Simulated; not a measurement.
# ISb, r2SCANh: a self-consistent calculation at fixed positions

Program: an electronic-structure code (development build), plane waves with its own PAW datasets. The system is an isolated atom, molecule or cluster in a periodic box.

## Input

Lengths are in Å, energies in eV and positions fractional. Keys for the starting density, mixing and convergence are left out.

```yaml
crystal:
  lattice:
    - [11.309274, 0.0, 0.0]
    - [0.0, 11.309274, 0.0]
    - [0.0, 0.0, 11.309274]
  atoms:
    - { symbol: I, position: [0.5, 0.5, 0.384461042], spin: 2.0 }
    - { symbol: Sb, position: [0.5, 0.5, 0.615538958], spin: 0.0 }
kpoints:
  mp_grid: { grid: [1, 1, 1], shift: [0, 0, 0] }
magnetization:
  spin_polarized: true
scf:
  occupations: { method: fermi_dirac }
hamiltonian:
  pseudopotentials: { kind: paw }
  xc: r2scanh
basis:
  ecutwfc: 500
```

## Result

- Free energy: -14025.8562 eV per cell, -7012.9281 eV per atom (its zero depends on the PAW datasets)
- Valence electrons: 32
- k-points at the start of the run: 1
- Spin: collinear
- Total spin moment of the cell: about 2.0 μB

Electrons near each atom are the smooth valence density's integral over a sphere (radii in Å: I 1.40, Sb 1.40). The spheres may overlap, only waves up to 11 Å⁻¹ are summed, and the values aren't ionic charges. The spin moments are the program's own, from other spheres that don't overlap.

| Atom | Electrons | Spin moment, μB |
|---|---|---|
| I 1 | 15.11 | 0.09 |
| Sb 2 | 12.93 | 0.58 |

Long-wave Fourier components of the smooth valence density, as its integral over the cell times exp(-iG·r), in electrons:

| h k l | d, Å | Re | Im |
|---|---|---|---|
| 0 0 1 | 11.309 | -22.9 | -1.41 |
| 0 1 0 | 11.309 | -30.5 | 0.00 |
| 1 0 0 | 11.309 | -30.5 | 0.00 |
| 0 1 1 | 7.997 | 21.9 | 1.36 |
| 0 1 -1 | 7.997 | 21.9 | -1.36 |
| 1 0 1 | 7.997 | 21.9 | 1.36 |
| 1 0 -1 | 7.997 | 21.9 | -1.36 |
| 1 1 0 | 7.997 | 29.2 | 0.00 |
| 1 -1 0 | 7.997 | 29.2 | 0.00 |
| 1 1 1 | 6.529 | -21.0 | -1.31 |
| 1 1 -1 | 6.529 | -21.0 | 1.31 |
| 1 -1 1 | 6.529 | -21.0 | -1.31 |
| 1 -1 -1 | 6.529 | -21.0 | 1.31 |
| 0 0 2 | 5.655 | 3.21 | 1.93 |

This state isn't known to be the ground state.
